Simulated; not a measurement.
# Se6NaBiCs2, B3LYP: a self-consistent calculation at fixed positions

Program: an electronic-structure code (development build), plane waves with its own PAW datasets. The cell is a known structure type with other elements put in, then strained and with its atoms displaced. It was generated, and needn't be a real material.

## Input

Lengths are in Å, energies in eV and positions fractional. Keys for the starting density, mixing and convergence are left out.

```yaml
crystal:
  lattice:
    - [-0.238389, 4.953699, 4.874243]
    - [4.946852, -0.14052, 4.776374]
    - [5.102691, 5.011668, -0.296358]
  atoms:
    - { symbol: Se, position: [0.761336, 0.250228, 0.231781] }
    - { symbol: Se, position: [0.236762, 0.753517, 0.227905] }
    - { symbol: Se, position: [0.263282, 0.749738, 0.765508] }
    - { symbol: Se, position: [0.770922, 0.232742, 0.764128] }
    - { symbol: Se, position: [0.23972, 0.240316, 0.756589] }
    - { symbol: Se, position: [0.752696, 0.760355, 0.243677] }
    - { symbol: Na, position: [0.498411, 0.499465, 0.509656] }
    - { symbol: Bi, position: [0.006999, 7.3e-05, 0.982445] }
    - { symbol: Cs, position: [0.252154, 0.244789, 0.260418] }
    - { symbol: Cs, position: [0.741073, 0.760437, 0.750139] }
kpoints:
  mp_grid: { grid: [2, 2, 2], shift: [0, 0, 0] }
magnetization:
  spin_polarized: false
scf:
  occupations: { method: fermi_dirac }
hamiltonian:
  pseudopotentials: { kind: paw }
  xc: b3lyp
basis:
  ecutwfc: 420
```

## Result

The hybrid ran on the mesh above. Its free energy and density were then corrected to a 3×3×3 mesh, by adding the change that a BLYP run showed between the two meshes.

- Free energy: -58147.2102 eV per cell, -5814.7210 eV per atom (its zero depends on the PAW datasets)
- Valence electrons: 138
- k-points at the start of the run: 8
- Spin: not polarised

Electrons near each atom are the smooth valence density's integral over a sphere (radii in Å: Se 1.40, Na 1.40, Bi 1.40, Cs 1.40). The spheres may overlap, only waves up to 11 Å⁻¹ are summed, and the values aren't ionic charges.

| Atom | Electrons |
|---|---|
| Se 1 | 14.98 |
| Se 2 | 15.10 |
| Se 3 | 15.13 |
| Se 4 | 15.24 |
| Se 5 | 15.17 |
| Se 6 | 15.05 |
| Na 7 | 8.61 |
| Bi 8 | 13.50 |
| Cs 9 | 6.74 |
| Cs 10 | 6.74 |

Long-wave Fourier components of the smooth valence density, as its integral over the cell times exp(-iG·r), in electrons:

| h k l | d, Å | Re | Im |
|---|---|---|---|
| 0 0 1 | 6.033 | 11.2 | 1.98 |
| 1 0 0 | 5.936 | 7.78 | -0.65 |
| 0 1 0 | 5.789 | 8.37 | 0.00 |
| 1 1 1 | 5.575 | 13.5 | 1.18 |
| 0 1 1 | 5.131 | 35.0 | 2.97 |
| 1 0 1 | 5.049 | 35.3 | -0.77 |
| 1 1 0 | 4.959 | 34.9 | -2.64 |
| 1 0 -1 | 3.714 | 0.71 | -0.21 |
| 1 -1 0 | 3.633 | 0.74 | 4.07 |
| 0 1 -1 | 3.612 | 0.58 | -1.05 |
| 1 1 2 | 3.566 | 1.44 | 0.66 |
| 2 1 1 | 3.469 | 0.40 | -5.05 |
| 1 2 1 | 3.434 | -0.19 | 3.14 |
| 1 -1 -1 | 3.154 | 1.30 | -1.59 |

This state isn't known to be the ground state.
